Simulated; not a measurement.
# Te4Sb2Ag2, LDA: a self-consistent calculation at fixed positions

Program: an electronic-structure code (development build), plane waves with its own PAW datasets. The cell is strained, with displaced atoms. It was generated, and needn't be a real material.

## Input

Lengths are in Å, energies in eV and positions fractional. Keys for the starting density, mixing and convergence are left out.

```yaml
crystal:
  lattice:
    - [4.365457, -0.044044, -6.070413]
    - [0.001012, 4.357093, 0.031859]
    - [4.397903, 0.046068, 6.093356]
  atoms:
    - { symbol: Te, position: [0.001412, 0.996377, 0.007396] }
    - { symbol: Te, position: [0.503202, 0.996588, 0.498767] }
    - { symbol: Te, position: [0.998262, 0.504144, 0.496102] }
    - { symbol: Te, position: [0.49845, 0.502308, 0.002717] }
    - { symbol: Sb, position: [0.245756, 0.008641, 0.751024] }
    - { symbol: Sb, position: [0.754881, 0.991109, 0.255856] }
    - { symbol: Ag, position: [0.247023, 0.500065, 0.251027] }
    - { symbol: Ag, position: [0.753657, 0.490453, 0.754478] }
kpoints:
  mp_grid: { grid: [3, 4, 3], shift: [0.0, 0.5, 0.0] }
magnetization:
  spin_polarized: false
scf:
  occupations: { method: gaussian, width: 0.0366 }
  lower_state_search: "off"
hamiltonian:
  pseudopotentials: { kind: paw }
  xc: lda
basis:
  ecutwfc: 420
```

## Result

- Free energy: -54896.4124 eV per cell, -6862.0516 eV per atom (its zero depends on the PAW datasets)
- Energy extrapolated to zero smearing: -54896.4105 eV per cell
- Valence electrons: 132
- k-points at the start of the run: 18
- Spin: not polarised

Electrons near each atom are the smooth valence density's integral over a sphere (radii in Å: Te 1.40, Sb 1.40, Ag 1.40). The spheres may overlap, only waves up to 11 Å⁻¹ are summed, and the values aren't ionic charges.

| Atom | Electrons |
|---|---|
| Te 1 | 14.03 |
| Te 2 | 14.02 |
| Te 3 | 14.05 |
| Te 4 | 14.02 |
| Sb 5 | 12.95 |
| Sb 6 | 12.98 |
| Ag 7 | 17.90 |
| Ag 8 | 17.88 |

Long-wave Fourier components of the smooth valence density, as the integral over the cell of the density times exp(-iG·r), in electrons:

| h k l | d, Å | Re | Im |
|---|---|---|---|
| 0 0 1 | 7.128 | -0.03 | -1.36 |
| 1 0 0 | 7.092 | 1.48 | 0.17 |
| 1 0 -1 | 6.081 | 8.59 | -0.03 |
| 1 0 1 | 4.382 | -8.35 | -1.09 |
| 0 1 0 | 4.357 | -8.33 | 0.12 |
| 0 1 1 | 3.732 | 1.38 | -0.26 |
| 1 -1 0 | 3.726 | 0.25 | 0.01 |
| 0 1 -1 | 3.703 | -2.64 | -0.06 |
| 1 1 0 | 3.699 | -0.27 | 0.26 |
| 1 0 -2 | 3.687 | 0.03 | 0.41 |
| 2 0 -1 | 3.672 | 0.03 | 1.26 |
| 1 -1 -1 | 3.567 | -5.25 | 0.24 |
| 0 0 2 | 3.564 | -5.30 | 1.17 |
| 2 0 0 | 3.546 | -5.26 | 0.02 |

This state isn't known to be the ground state.
